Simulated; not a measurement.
# BV, r2SCAN: a self-consistent calculation at fixed positions

Program: an electronic-structure code (development build), plane waves with its own PAW datasets. The cell is a crystal's, with a point defect. It was generated, and needn't be a real material.

## Input

Lengths are in Å, energies in eV and positions fractional. Keys for the starting density, mixing and convergence are left out.

```yaml
crystal:
  lattice:
    - [1.474423, 2.605851, 0.064752]
    - [-1.526649, 2.636004, 0.041682]
    - [0.023524, 0.062659, 3.068223]
  atoms:
    - { symbol: B, position: [0.312195, 0.323214, 0.490412] }
    - { symbol: V, position: [0.954356, 0.053651, 0.02662] }
kpoints:
  mp_grid: { grid: [7, 7, 6], shift: [0.5, 0.0, 0.0] }
magnetization:
  spin_polarized: false
scf:
  occupations: { method: fermi_dirac }
  lower_state_search: "off"
hamiltonian:
  pseudopotentials: { kind: paw }
  xc: r2scan
basis:
  ecutwfc: 500
```

## Result

- Free energy: -3072.8769 eV per cell, -1536.4384 eV per atom (its zero depends on the PAW datasets)
- Energy extrapolated to zero smearing: -3072.8396 eV per cell
- Valence electrons: 16
- k-points at the start of the run: 148
- Spin: not polarised

Electrons near each atom are the smooth valence density's integral over a sphere (radii in Å: B 1.15, V 1.40). The spheres may overlap, only waves up to 11 Å⁻¹ are summed, and the values aren't ionic charges.

| Atom | Electrons |
|---|---|
| B 1 | 2.74 |
| V 2 | 12.29 |

Long-wave Fourier components of the smooth valence density, as the integral over the cell of the density times exp(-iG·r), in electrons:

| h k l | d, Å | Re | Im |
|---|---|---|---|
| 0 0 1 | 3.066 | 6.81 | -1.51 |
| 0 1 0 | 2.627 | 6.63 | -3.54 |
| 1 1 0 | 2.619 | 6.73 | 0.43 |
| 1 0 0 | 2.581 | 6.65 | 1.12 |
| 1 1 1 | 2.033 | 5.95 | -1.52 |
| 1 0 1 | 2.008 | 5.77 | 1.07 |
| 0 1 1 | 2.001 | 5.08 | -2.35 |
| 0 1 -1 | 1.988 | 5.75 | -0.60 |
| 1 1 -1 | 1.952 | 5.63 | 0.43 |
| 1 0 -1 | 1.942 | 5.08 | 2.59 |
| 0 0 2 | 1.533 | 3.62 | -1.25 |
| 1 2 0 | 1.523 | 3.70 | -1.45 |
| 1 -1 0 | 1.500 | 3.18 | 2.22 |
| 2 1 0 | 1.496 | 3.62 | 0.87 |

This state isn't known to be the ground state.
